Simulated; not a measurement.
# Li16Se8, a composed functional: a self-consistent calculation at fixed positions

Program: an electronic-structure code (development build), plane waves with its own PAW datasets. The cell is a slab in vacuum. It was generated, and needn't be a real material.

## Input

Lengths are in Å, energies in eV and positions fractional. Keys for the starting density, mixing and convergence are left out.

```yaml
crystal:
  lattice:
    - [4.189717, 0.0, 0.0]
    - [1.978789, 3.62885, 0.0]
    - [0.0, 0.0, 36.147837]
  atoms:
    - { symbol: Li, position: [0.279876, 0.307349, 0.009325] }
    - { symbol: Li, position: [0.570715, 0.635695, 0.104528] }
    - { symbol: Li, position: [0.932527, 0.924729, 0.196483] }
    - { symbol: Li, position: [0.237616, 0.301369, 0.28596] }
    - { symbol: Li, position: [0.573534, 0.63696, 0.384661] }
    - { symbol: Li, position: [0.88199, 0.987735, 0.476842] }
    - { symbol: Li, position: [0.176217, 0.358476, 0.563637] }
    - { symbol: Li, position: [0.490785, 0.675351, 0.665077] }
    - { symbol: Li, position: [0.974151, 0.955135, 0.055185] }
    - { symbol: Li, position: [0.257184, 0.262776, 0.149427] }
    - { symbol: Li, position: [0.585253, 0.657116, 0.244296] }
    - { symbol: Li, position: [0.922597, 0.939678, 0.336927] }
    - { symbol: Li, position: [0.249987, 0.289888, 0.425837] }
    - { symbol: Li, position: [0.481517, 0.731096, 0.519186] }
    - { symbol: Li, position: [0.87068, 0.975317, 0.615159] }
    - { symbol: Li, position: [0.105029, 0.354072, 0.706342] }
    - { symbol: Se, position: [0.290373, 0.260471, 0.08459] }
    - { symbol: Se, position: [0.584781, 0.647838, 0.176293] }
    - { symbol: Se, position: [0.925409, 0.978351, 0.265129] }
    - { symbol: Se, position: [0.174547, 0.332852, 0.35918] }
    - { symbol: Se, position: [0.535813, 0.64183, 0.451619] }
    - { symbol: Se, position: [0.864639, 0.978033, 0.548474] }
    - { symbol: Se, position: [0.159865, 0.342516, 0.635202] }
    - { symbol: Se, position: [0.481394, 0.647522, 0.731674] }
kpoints:
  mp_grid: { grid: [5, 5, 1], shift: [0.0, 0.0, 0.0] }
magnetization:
  spin_polarized: false
scf:
  occupations: { method: methfessel_paxton, width: 0.1103 }
  lower_state_search: "off"
hamiltonian:
  pseudopotentials: { kind: paw }
  xc: { exchange: b88, correlation: lda }
basis:
  ecutwfc: 420
```

## Result

- Free energy: -47498.2821 eV per cell, -1979.0951 eV per atom (its zero depends on the PAW datasets)
- Energy extrapolated to zero smearing: -47498.2811 eV per cell
- Valence electrons: 176
- k-points at the start of the run: 13
- Spin: not polarised

Electrons near each atom are the smooth valence density's integral over a sphere (radii in Å: Li 1.40, Se 1.40). The spheres may overlap, only waves up to 11 Å⁻¹ are summed, and the values aren't ionic charges.

| Atom | Electrons |
|---|---|
| Li 1 | 2.36 |
| Li 2 | 2.90 |
| Li 3 | 2.95 |
| Li 4 | 2.86 |
| Li 5 | 2.91 |
| Li 6 | 2.82 |
| Li 7 | 2.97 |
| Li 8 | 2.87 |
| Li 9 | 2.65 |
| Li 10 | 2.93 |
| Li 11 | 2.95 |
| Li 12 | 2.90 |
| Li 13 | 2.89 |
| Li 14 | 2.84 |
| Li 15 | 2.98 |
| Li 16 | 2.78 |
| Se 17 | 15.25 |
| Se 18 | 15.26 |
| Se 19 | 15.28 |
| Se 20 | 15.27 |
| Se 21 | 15.28 |
| Se 22 | 15.28 |
| Se 23 | 15.22 |
| Se 24 | 14.88 |

Long-wave Fourier components of the smooth valence density, as its integral over the cell times exp(-iG·r), in electrons:

| h k l | d, Å | Re | Im |
|---|---|---|---|
| 0 0 1 | 36.148 | -42.9 | -34.2 |
| 0 0 2 | 18.074 | -9.98 | -37.0 |
| 0 0 3 | 12.049 | 5.22 | -13.4 |
| 0 0 4 | 9.037 | -2.51 | 1.12 |
| 0 0 5 | 7.230 | -8.87 | 0.44 |
| 0 0 6 | 6.025 | -15.9 | -7.67 |
| 0 0 7 | 5.164 | -2.06 | -6.73 |
| 0 0 8 | 4.519 | 1.46 | 7.65 |
| 0 0 9 | 4.016 | -8.70 | 15.0 |
| 1 0 0 | 3.678 | -5.16 | -14.6 |
| 1 0 1 | 3.659 | -6.83 | -11.0 |
| 1 0 -1 | 3.659 | -15.6 | -1.73 |
| 0 1 0 | 3.629 | -11.5 | -0.16 |
| 0 0 10 | 3.615 | -44.0 | 17.4 |

This state isn't known to be the ground state.
